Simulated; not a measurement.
# CsSbF6, r2SCAN: a self-consistent calculation at fixed positions

Program: an electronic-structure code (development build), plane waves with its own PAW datasets. The cell is a slab in vacuum. It was generated, and needn't be a real material.

## Input

Lengths are in Å, energies in eV and positions fractional. Keys for the starting density, mixing and convergence are left out.

```yaml
crystal:
  lattice:
    - [5.445576, 0.0, 0.0]
    - [-0.582871, 5.447658, 0.0]
    - [0.0, 0.0, 21.68463366]
  atoms:
    - { symbol: Cs, position: [0.421443, 0.43896, 0.53565499] }
    - { symbol: Sb, position: [0.026379, 0.999027, 0.41148981] }
    - { symbol: F, position: [0.877659, 0.143779, 0.48704405] }
    - { symbol: F, position: [0.257508, 0.894423, 0.47174403] }
    - { symbol: F, position: [0.189192, 0.276283, 0.39198264] }
    - { symbol: F, position: [0.005247, 0.703098, 0.59153017] }
    - { symbol: F, position: [0.608017, 0.954524, 0.60801736] }
    - { symbol: F, position: [0.742199, 0.66267, 0.43335678] }
kpoints:
  mp_grid: { grid: [4, 4, 1], shift: [0.5, 0.5, 0.0] }
magnetization:
  spin_polarized: false
scf:
  occupations: { method: cold, width: 0.0754 }
  lower_state_search: "off"
hamiltonian:
  pseudopotentials: { kind: paw }
  xc: r2scan
efield:
  axis: 3
  dipole_correction: true
basis:
  ecutwfc: 500
```

## Result

- Free energy: -17038.4499 eV per cell, -2129.8062 eV per atom (its zero depends on the PAW datasets)
- Energy extrapolated to zero smearing: -17038.4471 eV per cell
- Valence electrons: 66
- k-points at the start of the run: 8
- Spin: not polarised

Electrons near each atom are the smooth valence density's integral over a sphere (radii in Å: Cs 1.40, Sb 1.40, F 0.96). The spheres may overlap, only waves up to 11 Å⁻¹ are summed, and the values aren't ionic charges.

| Atom | Electrons |
|---|---|
| Cs 1 | 6.66 |
| Sb 2 | 13.69 |
| F 3 | 6.68 |
| F 4 | 6.72 |
| F 5 | 6.86 |
| F 6 | 6.40 |
| F 7 | 6.39 |
| F 8 | 6.59 |

Long-wave Fourier components of the smooth valence density, as the integral over the cell of the density times exp(-iG·r), in electrons:

| h k l | d, Å | Re | Im |
|---|---|---|---|
| 0 0 1 | 21.685 | -58.0 | -6.55 |
| 0 0 2 | 10.842 | 37.2 | 11.4 |
| 0 0 3 | 7.228 | -11.8 | -13.5 |
| 0 1 0 | 5.448 | 15.4 | 4.08 |
| 0 0 4 | 5.421 | -9.15 | 12.9 |
| 1 0 0 | 5.415 | 14.5 | -2.30 |
| 0 1 1 | 5.284 | -18.5 | -7.26 |
| 0 1 -1 | 5.284 | -7.59 | 0.08 |
| 1 0 1 | 5.253 | -17.1 | -6.75 |
| 1 0 -1 | 5.253 | -7.56 | 10.6 |
| 0 1 2 | 4.868 | 15.0 | 9.12 |
| 0 1 -2 | 4.868 | -0.74 | -4.88 |
| 1 0 2 | 4.844 | 13.4 | 13.1 |
| 1 0 -2 | 4.844 | -0.10 | -15.0 |

This state isn't known to be the ground state.
